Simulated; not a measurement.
# Si2F7, r2SCAN: a self-consistent calculation at fixed positions

Program: an electronic-structure code (development build), plane waves with its own PAW datasets. The cell is a crystal's, with a point defect. It was generated, and needn't be a real material.

## Input

Lengths are in Å, energies in eV and positions fractional. Keys for the starting density, mixing and convergence are left out.

```yaml
crystal:
  lattice:
    - [-0.194582, 5.305795, 5.168825]
    - [2.883448, -2.87068, 2.704904]
    - [2.613286, 2.638308, -2.667114]
  atoms:
    - { symbol: Si, position: [0.999406, 0.997961, 0.003707] }
    - { symbol: Si, position: [0.484914, 0.510738, 0.526069] }
    - { symbol: F, position: [0.652665, 0.663762, 0.645478] }
    - { symbol: F, position: [0.300728, 0.635243, 0.700895] }
    - { symbol: F, position: [0.838259, 0.153809, 0.198648] }
    - { symbol: F, position: [0.999754, 0.047315, 0.633927] }
    - { symbol: F, position: [0.503327, 0.507054, 0.159365] }
    - { symbol: F, position: [0.005848, 0.701293, 0.057776] }
    - { symbol: F, position: [0.493755, 0.156573, 0.500592] }
kpoints:
  mp_grid: { grid: [3, 4, 4], shift: [0.0, 0.5, 0.0] }
magnetization:
  spin_polarized: true
scf:
  occupations: { method: fermi_dirac }
hamiltonian:
  pseudopotentials: { kind: paw }
  xc: r2scan
total_charge: -1
basis:
  ecutwfc: 500
```

## Result

- Free energy: -6948.5155 eV per cell, -772.0573 eV per atom (its zero depends on the PAW datasets)
- Energy extrapolated to zero smearing: -6948.5115 eV per cell
- Valence electrons: 58
- k-points at the start of the run: 24
- Spin: collinear, with every site's spin moment under 0.01 μB

Electrons near each atom are the smooth valence density's integral over a sphere (radii in Å: Si 1.40, F 0.96). The spheres may overlap, only waves up to 11 Å⁻¹ are summed, and the values aren't ionic charges.

| Atom | Electrons |
|---|---|
| Si 1 | 6.44 |
| Si 2 | 8.02 |
| F 3 | 6.94 |
| F 4 | 6.78 |
| F 5 | 6.86 |
| F 6 | 6.75 |
| F 7 | 6.79 |
| F 8 | 6.86 |
| F 9 | 6.77 |

Long-wave Fourier components of the smooth valence density, as its integral over the cell times exp(-iG·r), in electrons:

| h k l | d, Å | Re | Im |
|---|---|---|---|
| 1 0 0 | 7.398 | -2.02 | 4.00 |
| 0 1 0 | 4.614 | -2.12 | 3.95 |
| 0 0 1 | 4.323 | -4.59 | 2.14 |
| 1 -1 0 | 4.017 | 10.7 | 2.46 |
| 0 1 -1 | 3.839 | 4.61 | 5.22 |
| 1 1 0 | 3.820 | 18.7 | 5.45 |
| 1 0 -1 | 3.776 | 4.59 | 0.82 |
| 2 0 0 | 3.699 | 17.1 | 3.02 |
| 1 0 1 | 3.690 | 17.2 | -0.10 |
| 1 -1 1 | 3.440 | -5.72 | 2.43 |
| 1 1 -1 | 3.376 | -2.08 | 6.11 |
| 2 -1 0 | 2.968 | -3.00 | 7.02 |
| 2 0 -1 | 2.848 | -4.37 | 7.90 |
| 2 1 0 | 2.810 | 9.83 | 0.10 |

This state isn't known to be the ground state.
